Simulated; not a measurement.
# PbNiF6, PBE +U: a self-consistent calculation at fixed positions

Program: an electronic-structure code (development build), plane waves with its own PAW datasets. The cell is strained, with displaced atoms. It was generated, and needn't be a real material.

## Input

Lengths are in Å, energies in eV and positions fractional. Keys for the starting density, mixing and convergence are left out.

```yaml
crystal:
  lattice:
    - [2.647461, 4.645395, -0.080743]
    - [-2.49017, 4.554583, -0.068823]
    - [-0.063107, -3.144003, 4.714008]
  atoms:
    - { symbol: Pb, position: [0.507243, 0.54046, 0.506786] }
    - { symbol: Ni, position: [0.961307, 0.993421, 0.978946] }
    - { symbol: F, position: [0.257342, 0.63176, 0.782966] }
    - { symbol: F, position: [0.870613, 0.295632, 0.772513] }
    - { symbol: F, position: [0.642683, 0.846228, 0.762969] }
    - { symbol: F, position: [0.749756, 0.33293, 0.226358] }
    - { symbol: F, position: [0.124587, 0.777815, 0.301288] }
    - { symbol: F, position: [0.383727, 0.053547, 0.203443] }
kpoints:
  mp_grid: { grid: [4, 4, 4], shift: [0.5, 0.5, 0.0] }
magnetization:
  spin_polarized: true
scf:
  occupations: { method: cold, width: 0.0226 }
hamiltonian:
  pseudopotentials: { kind: paw }
  xc: pbe
  hubbard:
    projectors: all-electron-ortho-atomic
    sites: [{ species: Ni, l: d, u_eff: 2.32 }]
basis:
  ecutwfc: 420
```

## Result

- Free energy: -22590.5554 eV per cell, -2823.8194 eV per atom (its zero depends on the PAW datasets)
- Energy extrapolated to zero smearing: -22590.5554 eV per cell
- Valence electrons: 74
- k-points at the start of the run: 32
- Spin: collinear
- Total spin moment of the cell: about 2.0 μB

Electrons near each atom are the smooth valence density's integral over a sphere (radii in Å: Pb 1.40, Ni 1.38, F 0.96). The spheres may overlap, only waves up to 11 Å⁻¹ are summed, and the values aren't ionic charges. The spin moments are the program's own, from other spheres that don't overlap.

| Atom | Electrons | Spin moment, μB |
|---|---|---|
| Pb 1 | 12.94 | 0.01 |
| Ni 2 | 17.83 | 1.63 |
| F 3 | 6.69 | 0.04 |
| F 4 | 6.71 | 0.04 |
| F 5 | 6.96 | 0.03 |
| F 6 | 6.76 | 0.03 |
| F 7 | 6.78 | 0.03 |
| F 8 | 6.63 | 0.05 |

Eigenvalues of the Hubbard occupation matrices (spin up; spin down):

- Ni 2 3d: 0.98 0.99 1.00 1.00 1.00; 0.10 0.16 0.99 0.99 1.00

Long-wave Fourier components of the smooth valence density, as its integral over the cell times exp(-iG·r), in electrons:

| h k l | d, Å | Re | Im |
|---|---|---|---|
| 0 0 1 | 4.662 | 8.79 | 2.87 |
| 1 1 -1 | 4.409 | 4.21 | 5.48 |
| 1 0 0 | 4.303 | 4.92 | 4.85 |
| 0 1 0 | 4.198 | 7.24 | 5.33 |
| 1 0 -1 | 3.849 | 26.1 | 2.03 |
| 1 1 0 | 3.784 | 28.7 | -2.11 |
| 0 1 -1 | 3.757 | 28.2 | -0.07 |
| 1 1 -2 | 2.828 | 18.8 | -3.29 |
| 1 0 1 | 2.747 | 12.2 | 5.19 |
| 0 1 1 | 2.725 | 14.7 | -7.00 |
| 2 1 -1 | 2.672 | 2.15 | 1.84 |
| 1 2 -1 | 2.592 | 8.17 | -1.83 |
| 1 -1 0 | 2.568 | 2.25 | 3.39 |
| 1 0 -2 | 2.404 | 4.37 | -6.65 |

This state isn't known to be the ground state.
